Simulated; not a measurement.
# PtEr2, r2SCAN: a self-consistent calculation at fixed positions

Program: an electronic-structure code (development build), plane waves with its own PAW datasets. The cell is a known structure type with other elements put in, at an estimated volume. It was generated, and needn't be a real material.

## Input

Lengths are in Å, energies in eV and positions fractional. Keys for the starting density, mixing and convergence are left out.

```yaml
crystal:
  lattice:
    - [2.52768015, 4.37806756, 0.0]
    - [-2.52768015, 4.37806756, 0.0]
    - [0.0, 0.0, 3.21364388]
  atoms:
    - { symbol: Pt, position: [0.0, 0.0, 0.0] }
    - { symbol: Er, position: [0.3333, 0.3334, 0.5], spin: 3.0 }
    - { symbol: Er, position: [0.6666, 0.6667, 0.5], spin: -3.0 }
kpoints:
  mp_grid: { grid: [4, 4, 6], shift: [0.0, 0.0, 0.0] }
magnetization:
  spin_polarized: true
scf:
  occupations: { method: tetrahedron }
hamiltonian:
  pseudopotentials: { kind: paw }
  xc: r2scan
basis:
  ecutwfc: 500
```

## Result

- Free energy: -36736.8736 eV per cell, -12245.6245 eV per atom (its zero depends on the PAW datasets)
- Valence electrons: 62
- k-points at the start of the run: 52 (the crystal's symmetry wasn't imposed)
- Spin: collinear
- Total spin moment of the cell: about -0.1 μB

Electrons near each atom are the smooth valence density's integral over a sphere (radii in Å: Pt 1.40, Er 1.40). The spheres may overlap, only waves up to 11 Å⁻¹ are summed, and the values aren't ionic charges. The spin moments are the program's own, from other spheres that don't overlap.

| Atom | Electrons | Spin moment, μB |
|---|---|---|
| Pt 1 | 16.74 | -0.13 |
| Er 2 | 19.93 | 2.84 |
| Er 3 | 19.93 | -2.84 |

Long-wave Fourier components of the smooth valence density, as its integral over the cell times exp(-iG·r), in electrons:

| h k l | d, Å | Re | Im |
|---|---|---|---|
| 0 1 0 | 4.378 | -3.33 | 0.01 |
| 1 0 0 | 4.378 | -3.33 | 0.00 |
| 1 1 0 | 4.378 | -3.32 | 0.00 |
| 0 0 1 | 3.214 | -18.2 | 0.00 |
| 0 1 1 | 2.591 | 22.2 | 0.00 |
| 0 1 -1 | 2.591 | 22.2 | 0.00 |
| 1 0 1 | 2.591 | 22.2 | 0.01 |
| 1 0 -1 | 2.591 | 22.2 | 0.01 |
| 1 1 1 | 2.591 | 22.2 | 0.00 |
| 1 1 -1 | 2.591 | 22.2 | 0.00 |
| 1 -1 0 | 2.528 | 34.2 | 0.02 |
| 1 2 0 | 2.528 | 34.2 | -0.01 |
| 2 1 0 | 2.528 | 34.2 | 0.01 |
| 0 2 0 | 2.189 | -3.93 | 0.01 |

This state isn't known to be the ground state. An open f shell has many self-consistent states, and a run often ends in a higher one.
